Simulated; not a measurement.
# Si6Ce3Co6, r2SCAN: a self-consistent calculation at fixed positions

Program: an electronic-structure code (development build), plane waves with its own PAW datasets. The cell is a slab in vacuum. It was generated, and needn't be a real material.

## Input

Lengths are in Å, energies in eV and positions fractional. Keys for the starting density, mixing and convergence are left out.

```yaml
crystal:
  lattice:
    - [5.659374, 0.0, 0.0]
    - [1.386314, -3.816037, 0.0]
    - [0.0, 0.0, 27.13802102]
  atoms:
    - { symbol: Si, position: [0.515401, 0.230261, 0.41944395] }
    - { symbol: Si, position: [0.785146, 0.058013, 0.55891979] }
    - { symbol: Si, position: [0.051786, 0.927751, 0.6867863] }
    - { symbol: Si, position: [0.80479, 0.617617, 0.3132137] }
    - { symbol: Si, position: [0.081418, 0.420946, 0.44328802] }
    - { symbol: Si, position: [0.322562, 0.301269, 0.5844274] }
    - { symbol: Ce, position: [0.169565, 0.943897, 0.36100818] }
    - { symbol: Ce, position: [0.388842, 0.76671, 0.50101726] }
    - { symbol: Ce, position: [0.711833, 0.629036, 0.63841211] }
    - { symbol: Co, position: [0.580027, 0.196117, 0.3262424] }
    - { symbol: Co, position: [0.846075, 0.053039, 0.46384282] }
    - { symbol: Co, position: [0.124406, 0.889578, 0.60284213] }
    - { symbol: Co, position: [0.717682, 0.608469, 0.39573378] }
    - { symbol: Co, position: [0.972332, 0.44602, 0.54098239] }
    - { symbol: Co, position: [0.229303, 0.329776, 0.67452793] }
kpoints:
  mp_grid: { grid: [4, 5, 1], shift: [0.0, 0.0, 0.0] }
magnetization:
  spin_polarized: false
scf:
  occupations: { method: fermi_dirac }
  lower_state_search: standard
hamiltonian:
  pseudopotentials: { kind: paw }
  xc: r2scan
efield:
  axis: 3
  dipole_correction: true
  amplitude: 0.048
basis:
  ecutwfc: 500
```

## Result

- Free energy: -54394.8130 eV per cell, -3626.3209 eV per atom (its zero depends on the PAW datasets)
- Energy extrapolated to zero smearing: -54394.4491 eV per cell
- Valence electrons: 162
- k-points at the start of the run: 11
- Spin: not polarised

Electrons near each atom are the smooth valence density's integral over a sphere (radii in Å: Si 1.40, Ce 1.40, Co 1.39). The spheres may overlap, only waves up to 11 Å⁻¹ are summed, and the values aren't ionic charges.

| Atom | Electrons |
|---|---|
| Si 1 | 3.85 |
| Si 2 | 3.81 |
| Si 3 | 3.46 |
| Si 4 | 3.32 |
| Si 5 | 3.61 |
| Si 6 | 3.71 |
| Ce 7 | 9.29 |
| Ce 8 | 9.31 |
| Ce 9 | 9.30 |
| Co 10 | 16.51 |
| Co 11 | 16.82 |
| Co 12 | 17.10 |
| Co 13 | 16.90 |
| Co 14 | 16.96 |
| Co 15 | 16.66 |

Long-wave Fourier components of the smooth valence density, as its integral over the cell times exp(-iG·r), in electrons:

| h k l | d, Å | Re | Im |
|---|---|---|---|
| 0 0 1 | 27.138 | -120 | 0.59 |
| 0 0 2 | 13.569 | 30.8 | -1.05 |
| 0 0 3 | 9.046 | 30.9 | 1.42 |
| 0 0 4 | 6.785 | -30.8 | -1.73 |
| 0 0 5 | 5.428 | -2.69 | 1.75 |
| 1 0 0 | 5.319 | 18.5 | 7.90 |
| 1 0 1 | 5.220 | 9.39 | 11.2 |
| 1 0 -1 | 5.220 | -48.6 | -30.6 |
| 1 0 2 | 4.952 | -13.7 | -12.4 |
| 1 0 -2 | 4.952 | 54.7 | 37.0 |
| 1 0 3 | 4.585 | 1.08 | 1.51 |
| 1 0 -3 | 4.585 | -33.0 | -22.6 |
| 0 0 6 | 4.523 | 21.3 | -1.06 |
| 1 0 4 | 4.186 | 4.48 | 4.00 |

This state isn't known to be the ground state.
